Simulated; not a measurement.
# O6B2Fe2, r2SCAN: a self-consistent calculation at fixed positions

Program: an electronic-structure code (development build), plane waves with its own PAW datasets. The cell is a crystal's, with a point defect. It was generated, and needn't be a real material.

## Input

Lengths are in Å, energies in eV and positions fractional. Keys for the starting density, mixing and convergence are left out.

```yaml
crystal:
  lattice:
    - [2.298007, 4.05018, -0.051896]
    - [-2.352456, 4.081616, -0.067512]
    - [0.034457, -2.782594, 4.957597]
  atoms:
    - { symbol: O, position: [0.261006, 0.256215, 0.754334] }
    - { symbol: B, position: [0.743703, 0.746908, 0.263221] }
    - { symbol: Fe, position: [0.977358, 0.98837, 0.992214] }
    - { symbol: Fe, position: [0.485087, 0.511922, 0.499725] }
    - { symbol: O, position: [0.548699, 0.937239, 0.749549] }
    - { symbol: O, position: [0.269533, 0.538722, 0.749851] }
    - { symbol: O, position: [0.974402, 0.264171, 0.762307] }
    - { symbol: O, position: [0.438494, 0.07525, 0.24199] }
    - { symbol: O, position: [0.758591, 0.455734, 0.232577] }
    - { symbol: B, position: [0.046809, 0.745021, 0.25629] }
kpoints:
  mp_grid: { grid: [5, 5, 4], shift: [0.0, 0.5, 0.0] }
magnetization:
  spin_polarized: false
scf:
  occupations: { method: fermi_dirac }
  lower_state_search: "off"
hamiltonian:
  pseudopotentials: { kind: paw }
  xc: r2scan
basis:
  ecutwfc: 500
```

## Result

- Free energy: -12679.5345 eV per cell, -1267.9535 eV per atom (its zero depends on the PAW datasets)
- Energy extrapolated to zero smearing: -12679.4446 eV per cell
- Valence electrons: 74
- k-points at the start of the run: 51
- Spin: not polarised

Electrons near each atom are the smooth valence density's integral over a sphere (radii in Å: O 0.95, B 1.15, Fe 1.40). The spheres may overlap, only waves up to 11 Å⁻¹ are summed, and the values aren't ionic charges.

| Atom | Electrons |
|---|---|
| O 1 | 6.20 |
| B 2 | 4.99 |
| Fe 3 | 15.87 |
| Fe 4 | 16.02 |
| O 5 | 5.77 |
| O 6 | 5.81 |
| O 7 | 5.84 |
| O 8 | 5.75 |
| O 9 | 5.93 |
| B 10 | 3.14 |

Long-wave Fourier components of the smooth valence density, as the integral over the cell of the density times exp(-iG·r), in electrons:

| h k l | d, Å | Re | Im |
|---|---|---|---|
| 0 0 1 | 4.916 | 1.12 | 6.40 |
| 1 1 -1 | 3.948 | 2.12 | 3.26 |
| 0 1 0 | 3.894 | -1.31 | -4.50 |
| 1 0 0 | 3.864 | -3.45 | -2.39 |
| 0 1 -1 | 3.587 | 18.4 | -1.20 |
| 1 0 -1 | 3.538 | 13.6 | 0.78 |
| 1 1 0 | 3.516 | 12.3 | -0.02 |
| 1 1 -2 | 2.772 | 32.0 | 4.35 |
| 1 0 1 | 2.703 | 30.2 | 5.33 |
| 0 1 1 | 2.702 | 25.5 | -0.59 |
| 0 0 2 | 2.458 | -3.81 | 0.77 |
| 0 1 -2 | 2.409 | 0.76 | 5.92 |
| 1 0 -2 | 2.387 | 2.11 | 0.94 |
| 1 2 -1 | 2.355 | 12.7 | 5.02 |

This state isn't known to be the ground state. Spin polarisation was switched off, and a magnetic state may lie much lower.
